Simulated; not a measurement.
# Ti5Se8Tl, a composed functional: a self-consistent calculation at fixed positions

Program: an electronic-structure code (development build), plane waves with its own PAW datasets. The cell is a slab in vacuum. It was generated, and needn't be a real material.

## Input

Lengths are in Å, energies in eV and positions fractional. Keys for the starting density, mixing and convergence are left out.

```yaml
crystal:
  lattice:
    - [11.400795, 0.0, 0.0]
    - [0.468792, 3.627678, 0.0]
    - [0.0, 0.0, 17.038284]
  atoms:
    - { symbol: Ti, position: [0.723359, 0.154078, 0.027884] }
    - { symbol: Ti, position: [0.528708, 0.731886, 0.191699] }
    - { symbol: Ti, position: [0.766815, 0.605887, 0.309131] }
    - { symbol: Ti, position: [0.990916, 0.987466, 0.365886] }
    - { symbol: Se, position: [0.964031, 0.505384, 0.253323] }
    - { symbol: Se, position: [0.788597, 0.098576, 0.413657] }
    - { symbol: Se, position: [0.542844, 0.714704, 0.351604] }
    - { symbol: Se, position: [0.2186, 0.879921, 0.314748] }
    - { symbol: Ti, position: [0.378086, 0.314062, 0.330574] }
    - { symbol: Se, position: [0.696945, 0.163381, 0.192928] }
    - { symbol: Se, position: [0.552605, 0.712493, 0.036755] }
    - { symbol: Se, position: [0.878958, 0.54605, 0.043922] }
    - { symbol: Se, position: [0.377448, 0.315169, 0.173091] }
    - { symbol: Tl, position: [0.125709, 0.923411, 0.114339] }
kpoints:
  mp_grid: { grid: [2, 5, 1], shift: [0.0, 0.0, 0.0] }
magnetization:
  spin_polarized: false
scf:
  occupations: { method: fermi_dirac }
  lower_state_search: "off"
hamiltonian:
  pseudopotentials: { kind: paw }
  xc: { exchange: { rpw86: 0.75, slater: 0.25 }, correlation: lyp }
basis:
  ecutwfc: 420
```

## Result

- Free energy: -67599.5365 eV per cell, -4828.5383 eV per atom (its zero depends on the PAW datasets)
- Energy extrapolated to zero smearing: -67599.2600 eV per cell
- Valence electrons: 201
- k-points at the start of the run: 6
- Spin: not polarised

Electrons near each atom are the smooth valence density's integral over a sphere (radii in Å: Ti 1.40, Se 1.40, Tl 1.40). The spheres may overlap, only waves up to 11 Å⁻¹ are summed, and the values aren't ionic charges.

| Atom | Electrons |
|---|---|
| Ti 1 | 10.70 |
| Ti 2 | 10.90 |
| Ti 3 | 10.94 |
| Ti 4 | 10.76 |
| Se 5 | 15.09 |
| Se 6 | 15.12 |
| Se 7 | 15.10 |
| Se 8 | 15.05 |
| Ti 9 | 10.79 |
| Se 10 | 15.12 |
| Se 11 | 15.01 |
| Se 12 | 15.00 |
| Se 13 | 15.09 |
| Tl 14 | 11.07 |

Long-wave Fourier components of the smooth valence density, as the integral over the cell of the density times exp(-iG·r), in electrons:

| h k l | d, Å | Re | Im |
|---|---|---|---|
| 0 0 1 | 17.038 | 21.5 | -139 |
| 1 0 0 | 11.307 | -12.9 | 35.8 |
| 1 0 1 | 9.421 | 1.48 | 19.9 |
| 1 0 -1 | 9.421 | -20.5 | 0.57 |
| 0 0 2 | 8.519 | -28.0 | 7.39 |
| 1 0 2 | 6.804 | 2.45 | 33.2 |
| 1 0 -2 | 6.804 | 7.07 | 14.6 |
| 0 0 3 | 5.679 | 43.8 | -21.0 |
| 2 0 0 | 5.653 | 0.94 | 7.14 |
| 2 0 1 | 5.366 | 13.0 | -11.4 |
| 2 0 -1 | 5.366 | 1.41 | -6.81 |
| 1 0 3 | 5.075 | 22.4 | 10.9 |
| 1 0 -3 | 5.075 | -8.90 | 14.4 |
| 2 0 2 | 4.710 | -13.7 | -8.76 |

This state isn't known to be the ground state.
